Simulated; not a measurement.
# Pb4F8, r2SCAN: a self-consistent calculation at fixed positions

Program: an electronic-structure code (development build), plane waves with its own PAW datasets. The cell is strained, with displaced atoms. It was generated, and needn't be a real material.

## Input

Lengths are in Å, energies in eV and positions fractional. Keys for the starting density, mixing and convergence are left out.

```yaml
crystal:
  lattice:
    - [7.525539, -3.0e-06, -0.003321]
    - [-3.0e-06, 6.262257, 0.035291]
    - [-0.001693, 0.021366, 3.795832]
  atoms:
    - { symbol: Pb, position: [0.116891, 0.274953, 0.280837] }
    - { symbol: Pb, position: [0.912101, 0.786431, 0.743008] }
    - { symbol: Pb, position: [0.624362, 0.255864, 0.746777] }
    - { symbol: Pb, position: [0.37693, 0.711603, 0.266225] }
    - { symbol: F, position: [0.090746, 0.867644, 0.26004] }
    - { symbol: F, position: [0.915726, 0.147402, 0.855332] }
    - { symbol: F, position: [0.56119, 0.634499, 0.762555] }
    - { symbol: F, position: [0.455137, 0.365808, 0.242088] }
    - { symbol: F, position: [0.818577, 0.447999, 0.29151] }
    - { symbol: F, position: [0.202225, 0.538487, 0.751316] }
    - { symbol: F, position: [0.294917, 0.029293, 0.73495] }
    - { symbol: F, position: [0.682354, 0.954322, 0.256615] }
kpoints:
  mp_grid: { grid: [3, 3, 5], shift: [0.0, 0.0, 0.0] }
magnetization:
  spin_polarized: false
scf:
  occupations: { method: fermi_dirac }
  lower_state_search: "off"
hamiltonian:
  pseudopotentials: { kind: paw }
  xc: r2scan
basis:
  ecutwfc: 500
```

## Result

- Free energy: -54167.5333 eV per cell, -4513.9611 eV per atom (its zero depends on the PAW datasets)
- Energy extrapolated to zero smearing: -54167.5333 eV per cell
- Valence electrons: 112
- k-points at the start of the run: 23
- Spin: not polarised

Electrons near each atom are the smooth valence density's integral over a sphere (radii in Å: Pb 1.40, F 0.96). The spheres may overlap, only waves up to 11 Å⁻¹ are summed, and the values aren't ionic charges.

| Atom | Electrons |
|---|---|
| Pb 1 | 11.76 |
| Pb 2 | 11.77 |
| Pb 3 | 11.81 |
| Pb 4 | 11.86 |
| F 5 | 6.76 |
| F 6 | 6.76 |
| F 7 | 6.74 |
| F 8 | 6.77 |
| F 9 | 6.70 |
| F 10 | 6.72 |
| F 11 | 6.68 |
| F 12 | 6.69 |

Long-wave Fourier components of the smooth valence density, as its integral over the cell times exp(-iG·r), in electrons:

| h k l | d, Å | Re | Im |
|---|---|---|---|
| 1 0 0 | 7.526 | 0.82 | -1.91 |
| 0 1 0 | 6.262 | -2.52 | -0.71 |
| 1 1 0 | 4.814 | 13.9 | 2.92 |
| 1 -1 0 | 4.814 | 4.36 | 2.89 |
| 0 0 1 | 3.796 | -1.47 | -0.90 |
| 2 0 0 | 3.763 | 1.98 | -2.22 |
| 1 0 -1 | 3.390 | 10.0 | 1.92 |
| 1 0 1 | 3.388 | -8.11 | 2.79 |
| 0 1 1 | 3.262 | 1.39 | 1.49 |
| 0 1 -1 | 3.230 | 3.33 | -5.17 |
| 2 1 0 | 3.225 | -15.8 | 0.89 |
| 2 -1 0 | 3.225 | 11.1 | -2.45 |
| 0 2 0 | 3.131 | -12.9 | 4.77 |
| 1 -1 -1 | 2.994 | -9.06 | 2.75 |

This state isn't known to be the ground state.
